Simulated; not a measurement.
# Ge8Zn4Lu4, r2SCAN: a self-consistent calculation at fixed positions

Program: an electronic-structure code (development build), plane waves with its own PAW datasets. The cell is a known structure type with other elements put in, at an estimated volume. It was generated, and needn't be a real material.

## Input

Lengths are in Å, energies in eV and positions fractional. Keys for the starting density, mixing and convergence are left out.

```yaml
crystal:
  lattice:
    - [0.0, 8.643985, 0.0]
    - [4.263386, 0.0, 0.0]
    - [2.131693, 4.321992, -8.032092]
  atoms:
    - { symbol: Ge, position: [0.42482, 0.42482, 0.15036] }
    - { symbol: Ge, position: [0.57518, 0.57518, 0.84964] }
    - { symbol: Zn, position: [0.60165, 0.35253, 0.29494] }
    - { symbol: Zn, position: [0.10341, 0.35253, 0.29494] }
    - { symbol: Zn, position: [0.39835, 0.64747, 0.70506] }
    - { symbol: Zn, position: [0.89659, 0.64747, 0.70506] }
    - { symbol: Lu, position: [0.20244, 0.20244, 0.59512] }
    - { symbol: Lu, position: [0.79756, 0.79756, 0.40488] }
    - { symbol: Ge, position: [0.07463, 0.57463, 0.85074] }
    - { symbol: Ge, position: [0.92537, 0.42537, 0.14926] }
    - { symbol: Lu, position: [0.23683, 0.0, 0.0] }
    - { symbol: Lu, position: [0.76317, 0.0, 0.0] }
    - { symbol: Ge, position: [0.5486, 0.19925, 0.6015] }
    - { symbol: Ge, position: [0.8499, 0.19925, 0.6015] }
    - { symbol: Ge, position: [0.4514, 0.80075, 0.3985] }
    - { symbol: Ge, position: [0.1501, 0.80075, 0.3985] }
kpoints:
  mp_grid: { grid: [3, 5, 3], shift: [0.0, 0.5, 0.0] }
magnetization:
  spin_polarized: false
scf:
  occupations: { method: gaussian, width: 0.0264 }
  lower_state_search: "off"
hamiltonian:
  pseudopotentials: { kind: paw }
  xc: r2scan
basis:
  ecutwfc: 500
```

## Result

- Free energy: -106704.7689 eV per cell, -6669.0481 eV per atom (its zero depends on the PAW datasets)
- Energy extrapolated to zero smearing: -106704.7675 eV per cell
- Valence electrons: 260
- k-points at the start of the run: 16
- Spin: not polarised

Electrons near each atom are the smooth valence density's integral over a sphere (radii in Å: Ge 1.40, Zn 1.40, Lu 1.40). The spheres may overlap, only waves up to 11 Å⁻¹ are summed, and the values aren't ionic charges.

| Atom | Electrons |
|---|---|
| Ge 1 | 13.05 |
| Ge 2 | 13.05 |
| Zn 3 | 11.71 |
| Zn 4 | 11.71 |
| Zn 5 | 11.71 |
| Zn 6 | 11.71 |
| Lu 7 | 22.93 |
| Lu 8 | 22.93 |
| Ge 9 | 13.23 |
| Ge 10 | 13.23 |
| Lu 11 | 22.73 |
| Lu 12 | 22.73 |
| Ge 13 | 13.18 |
| Ge 14 | 13.18 |
| Ge 15 | 13.18 |
| Ge 16 | 13.18 |

Long-wave Fourier components of the smooth valence density, as its integral over the cell times exp(-iG·r), in electrons:

| h k l | d, Å | Re | Im |
|---|---|---|---|
| 0 0 1 | 8.032 | -15.9 | 0.00 |
| 1 0 1 | 7.612 | 7.85 | 0.00 |
| 1 0 0 | 7.612 | 7.85 | 0.00 |
| 1 0 2 | 4.552 | -6.21 | 0.00 |
| 1 0 -1 | 4.552 | -6.21 | 0.00 |
| 2 0 1 | 4.322 | -7.58 | 0.00 |
| 0 1 0 | 4.121 | 2.03 | 0.00 |
| 0 1 1 | 4.121 | 2.04 | 0.00 |
| 0 0 2 | 4.016 | 20.5 | 0.00 |
| 1 1 1 | 3.824 | 16.6 | 0.00 |
| 1 -1 0 | 3.824 | 16.6 | 0.00 |
| 2 0 2 | 3.806 | -22.5 | 0.00 |
| 2 0 0 | 3.806 | -22.5 | 0.00 |
| 1 1 0 | 3.452 | -8.05 | 0.00 |

This state isn't known to be the ground state.
